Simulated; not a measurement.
# AlLi2PtPr4Ag8Si8, LDA: a self-consistent calculation at fixed positions

Program: an electronic-structure code (development build), plane waves with its own PAW datasets. The cell is a stack of two films. It was generated, and needn't be a real material.

## Input

Lengths are in Å, energies in eV and positions fractional. Keys for the starting density, mixing and convergence are left out.

```yaml
crystal:
  lattice:
    - [4.097613, -0.117142, -0.034477]
    - [-0.117142, 4.235083, -0.046338]
    - [-0.203625, -0.273674, 25.081867]
  atoms:
    - { symbol: Al, position: [0.308889, 0.404516, 0.091126] }
    - { symbol: Li, position: [0.822831, 0.925498, 0.087588] }
    - { symbol: Li, position: [0.820485, 0.448415, 0.034491] }
    - { symbol: Pt, position: [0.351358, 0.910162, 0.031108] }
    - { symbol: Pr, position: [0.281252, 0.058463, 0.219122] }
    - { symbol: Pr, position: [0.775414, 0.573861, 0.436086] }
    - { symbol: Pr, position: [0.311879, 0.073115, 0.645082] }
    - { symbol: Pr, position: [0.768637, 0.525583, 0.862043] }
    - { symbol: Ag, position: [0.314484, 0.527528, 0.325527] }
    - { symbol: Ag, position: [0.79627, 0.045566, 0.541457] }
    - { symbol: Ag, position: [0.314375, 0.525799, 0.755121] }
    - { symbol: Ag, position: [0.797029, 0.021413, 0.967508] }
    - { symbol: Ag, position: [0.777543, 0.08492, 0.321909] }
    - { symbol: Ag, position: [0.276312, 0.514124, 0.533609] }
    - { symbol: Ag, position: [0.792379, 0.041509, 0.750686] }
    - { symbol: Ag, position: [0.316007, 0.526392, 0.961514] }
    - { symbol: Si, position: [0.794471, 0.521358, 0.272249] }
    - { symbol: Si, position: [0.306598, 0.027894, 0.482889] }
    - { symbol: Si, position: [0.840031, 0.547021, 0.697124] }
    - { symbol: Si, position: [0.312896, 0.014324, 0.910236] }
    - { symbol: Si, position: [0.808066, 0.553934, 0.165702] }
    - { symbol: Si, position: [0.27697, 0.052671, 0.37814] }
    - { symbol: Si, position: [0.818265, 0.545747, 0.59088] }
    - { symbol: Si, position: [0.319453, 0.019386, 0.807626] }
kpoints:
  mp_grid: { grid: [5, 4, 1], shift: [0.0, 0.5, 0.0] }
magnetization:
  spin_polarized: false
scf:
  occupations: { method: cold, width: 0.073 }
  lower_state_search: "off"
hamiltonian:
  pseudopotentials: { kind: paw }
  xc: lda
basis:
  ecutwfc: 420
```

## Result

- Free energy: -104708.2751 eV per cell, -4362.8448 eV per atom (its zero depends on the PAW datasets)
- Energy extrapolated to zero smearing: -104708.2381 eV per cell
- Valence electrons: 263
- k-points at the start of the run: 10
- Spin: not polarised

Electrons near each atom are the smooth valence density's integral over a sphere (radii in Å: Al 1.40, Li 1.40, Pt 1.40, Pr 1.40, Ag 1.40, Si 1.40). The spheres may overlap, only waves up to 11 Å⁻¹ are summed, and the values aren't ionic charges.

| Atom | Electrons |
|---|---|
| Al 1 | 2.07 |
| Li 2 | 3.15 |
| Li 3 | 3.11 |
| Pt 4 | 17.27 |
| Pr 5 | 10.39 |
| Pr 6 | 10.42 |
| Pr 7 | 10.40 |
| Pr 8 | 10.42 |
| Ag 9 | 18.46 |
| Ag 10 | 18.45 |
| Ag 11 | 18.41 |
| Ag 12 | 18.42 |
| Ag 13 | 18.50 |
| Ag 14 | 18.46 |
| Ag 15 | 18.39 |
| Ag 16 | 18.49 |
| Si 17 | 3.66 |
| Si 18 | 3.55 |
| Si 19 | 3.47 |
| Si 20 | 3.57 |
| Si 21 | 3.12 |
| Si 22 | 3.47 |
| Si 23 | 3.54 |
| Si 24 | 3.52 |

Long-wave Fourier components of the smooth valence density, as its integral over the cell times exp(-iG·r), in electrons:

| h k l | d, Å | Re | Im |
|---|---|---|---|
| 0 0 1 | 25.075 | -4.69 | 17.4 |
| 0 0 2 | 12.537 | 16.2 | 24.0 |
| 0 0 3 | 8.358 | 37.0 | 12.0 |
| 0 0 4 | 6.269 | 62.1 | -31.3 |
| 0 0 5 | 5.015 | -4.40 | 66.6 |
| 0 1 0 | 4.229 | 7.55 | -2.99 |
| 0 1 -1 | 4.186 | 11.8 | 15.4 |
| 0 0 6 | 4.179 | 12.6 | -3.00 |
| 0 1 1 | 4.155 | 10.1 | 7.97 |
| 1 0 0 | 4.092 | -13.6 | -5.75 |
| 1 0 -1 | 4.050 | -4.50 | -7.44 |
| 0 1 -2 | 4.035 | 3.42 | 35.3 |
| 1 0 1 | 4.028 | -12.0 | -5.76 |
| 0 1 2 | 3.980 | 1.10 | -8.34 |

This state isn't known to be the ground state.
